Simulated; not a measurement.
# Te6Bi3Au3Ba2Cu3Br2O4, a composed functional: a self-consistent calculation at fixed positions

Program: an electronic-structure code (development build), plane waves with its own PAW datasets. The cell is a stack of two films. It was generated, and needn't be a real material.

## Input

Lengths are in Å, energies in eV and positions fractional. Keys for the starting density, mixing and convergence are left out.

```yaml
crystal:
  lattice:
    - [5.377486, -0.010252, -0.010312]
    - [-0.010252, 5.422391, 0.003149]
    - [-0.036941, 0.01128, 19.427861]
  atoms:
    - { symbol: Te, position: [0.594647, 0.530474, 0.05004] }
    - { symbol: Te, position: [0.0647, 0.030393, 0.246584] }
    - { symbol: Te, position: [0.585212, 0.49349, 0.436654] }
    - { symbol: Te, position: [0.581596, 0.014769, 0.147272] }
    - { symbol: Te, position: [0.062985, 0.51429, 0.343044] }
    - { symbol: Te, position: [0.579527, 0.009387, 0.536358] }
    - { symbol: Bi, position: [0.096503, 0.504768, 0.146753] }
    - { symbol: Bi, position: [0.602074, 0.018747, 0.340763] }
    - { symbol: Bi, position: [0.076748, 0.540281, 0.537808] }
    - { symbol: Au, position: [0.109456, 0.028185, 0.043682] }
    - { symbol: Au, position: [0.590319, 0.512161, 0.236525] }
    - { symbol: Au, position: [0.083799, 0.016191, 0.439666] }
    - { symbol: Ba, position: [0.704961, 0.426523, 0.854294] }
    - { symbol: Ba, position: [0.702822, 0.452676, 0.656517] }
    - { symbol: Cu, position: [0.705423, 0.94555, 0.751209] }
    - { symbol: Cu, position: [0.223921, 0.43535, 0.754553] }
    - { symbol: Cu, position: [0.223346, 0.954164, 0.754314] }
    - { symbol: Br, position: [0.200285, 0.43313, 0.935023] }
    - { symbol: Br, position: [0.697629, 0.948554, 0.938647] }
    - { symbol: O, position: [0.452349, 0.194613, 0.754194] }
    - { symbol: O, position: [0.457775, 0.687366, 0.759423] }
    - { symbol: O, position: [0.957722, 0.679305, 0.755802] }
    - { symbol: O, position: [0.949723, 0.206974, 0.752008] }
kpoints:
  mp_grid: { grid: [4, 4, 1], shift: [0.5, 0.5, 0.5] }
magnetization:
  spin_polarized: false
scf:
  occupations: { method: fermi_dirac }
  lower_state_search: "off"
hamiltonian:
  pseudopotentials: { kind: paw }
  xc: { exchange: r2scan, correlation: pbesol }
basis:
  ecutwfc: 500
```

## Result

- Free energy: -158569.3278 eV per cell, -6894.3186 eV per atom (its zero depends on the PAW datasets)
- Energy extrapolated to zero smearing: -158569.1058 eV per cell
- Valence electrons: 313
- k-points at the start of the run: 8
- Spin: not polarised

Electrons near each atom are the smooth valence density's integral over a sphere (radii in Å: Te 1.40, Bi 1.40, Au 1.40, Ba 1.40, Cu 1.40, Br 1.40, O 0.95). The spheres may overlap, only waves up to 11 Å⁻¹ are summed, and the values aren't ionic charges.

| Atom | Electrons |
|---|---|
| Te 1 | 13.89 |
| Te 2 | 14.01 |
| Te 3 | 13.95 |
| Te 4 | 13.88 |
| Te 5 | 13.94 |
| Te 6 | 14.02 |
| Bi 7 | 12.59 |
| Bi 8 | 12.62 |
| Bi 9 | 12.71 |
| Au 10 | 17.60 |
| Au 11 | 17.72 |
| Au 12 | 17.67 |
| Ba 13 | 7.42 |
| Ba 14 | 7.43 |
| Cu 15 | 19.17 |
| Cu 16 | 19.62 |
| Cu 17 | 19.26 |
| Br 18 | 6.14 |
| Br 19 | 6.13 |
| O 20 | 5.84 |
| O 21 | 5.76 |
| O 22 | 5.69 |
| O 23 | 5.73 |

Long-wave Fourier components of the smooth valence density, as its integral over the cell times exp(-iG·r), in electrons:

| h k l | d, Å | Re | Im |
|---|---|---|---|
| 0 0 1 | 19.428 | -9.68 | 1.21 |
| 0 0 2 | 9.714 | -50.4 | 0.48 |
| 0 0 3 | 6.476 | -17.7 | -78.9 |
| 0 1 0 | 5.422 | 7.74 | -4.74 |
| 1 0 0 | 5.377 | -0.45 | -2.57 |
| 0 1 1 | 5.224 | -3.55 | 6.11 |
| 0 1 -1 | 5.221 | 1.80 | -9.60 |
| 1 0 -1 | 5.188 | -14.3 | -1.02 |
| 1 0 1 | 5.178 | 7.29 | -5.75 |
| 0 0 4 | 4.857 | 78.7 | -11.5 |
| 0 1 2 | 4.737 | 1.27 | -1.06 |
| 0 1 -2 | 4.732 | -4.04 | -0.36 |
| 1 0 -2 | 4.712 | 3.10 | -1.63 |
| 1 0 2 | 4.697 | 5.23 | 13.3 |

This state isn't known to be the ground state.
